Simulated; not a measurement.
# SmH2, PBE: a self-consistent calculation at fixed positions

Program: an electronic-structure code (development build), plane waves with its own PAW datasets. The cell matches entry 9009040 of the Crystallography Open Database, at 1.042 times its volume per atom.

## Input

Lengths are in Å, energies in eV and positions fractional. Keys for the starting density, mixing and convergence are left out.

```yaml
crystal:
  lattice:
    - [0.0, 2.725159, 2.725159]
    - [2.725159, 0.0, 2.725159]
    - [2.725159, 2.725159, 0.0]
  atoms:
    - { symbol: Sm, position: [0.0, 0.0, 0.0] }
    - { symbol: H, position: [0.25, 0.25, 0.25] }
    - { symbol: H, position: [0.75, 0.75, 0.75] }
kpoints:
  mp_grid: { grid: [6, 6, 6], shift: [0.0, 0.0, 0.0] }
magnetization:
  spin_polarized: false
scf:
  occupations: { method: fermi_dirac }
  lower_state_search: "off"
hamiltonian:
  pseudopotentials: { kind: paw }
  xc: pbe
basis:
  ecutwfc: 420
```

## Result

- Free energy: -8273.5998 eV per cell, -2757.8666 eV per atom (its zero depends on the PAW datasets)
- Energy extrapolated to zero smearing: -8273.2385 eV per cell
- Valence electrons: 18
- k-points at the start of the run: 16
- Spin: not polarised

Electrons near each atom are the smooth valence density's integral over a sphere (radii in Å: Sm 1.40, H 0.66). The spheres may overlap, only waves up to 11 Å⁻¹ are summed, and the values aren't ionic charges.

| Atom | Electrons |
|---|---|
| Sm 1 | 13.66 |
| H 2 | 0.67 |
| H 3 | 0.67 |

Long-wave Fourier components of the smooth valence density, as its integral over the cell times exp(-iG·r), in electrons:

| h k l | d, Å | Re | Im |
|---|---|---|---|
| 1 1 1 | 3.147 | 9.04 | 0.00 |
| 0 0 1 | 3.147 | 9.04 | 0.00 |
| 0 1 0 | 3.147 | 9.04 | 0.00 |
| 1 0 0 | 3.147 | 9.04 | 0.00 |
| 0 1 1 | 2.725 | 6.45 | 0.00 |
| 1 0 1 | 2.725 | 6.45 | 0.00 |
| 1 1 0 | 2.725 | 6.45 | 0.00 |
| 1 1 2 | 1.927 | 5.70 | 0.00 |
| 1 -1 0 | 1.927 | 5.70 | 0.00 |
| 0 1 -1 | 1.927 | 5.70 | 0.00 |
| 1 0 -1 | 1.927 | 5.70 | 0.00 |
| 1 2 1 | 1.927 | 5.70 | 0.00 |
| 2 1 1 | 1.927 | 5.70 | 0.00 |
| 0 2 1 | 1.643 | 3.37 | 0.00 |

This state isn't known to be the ground state.
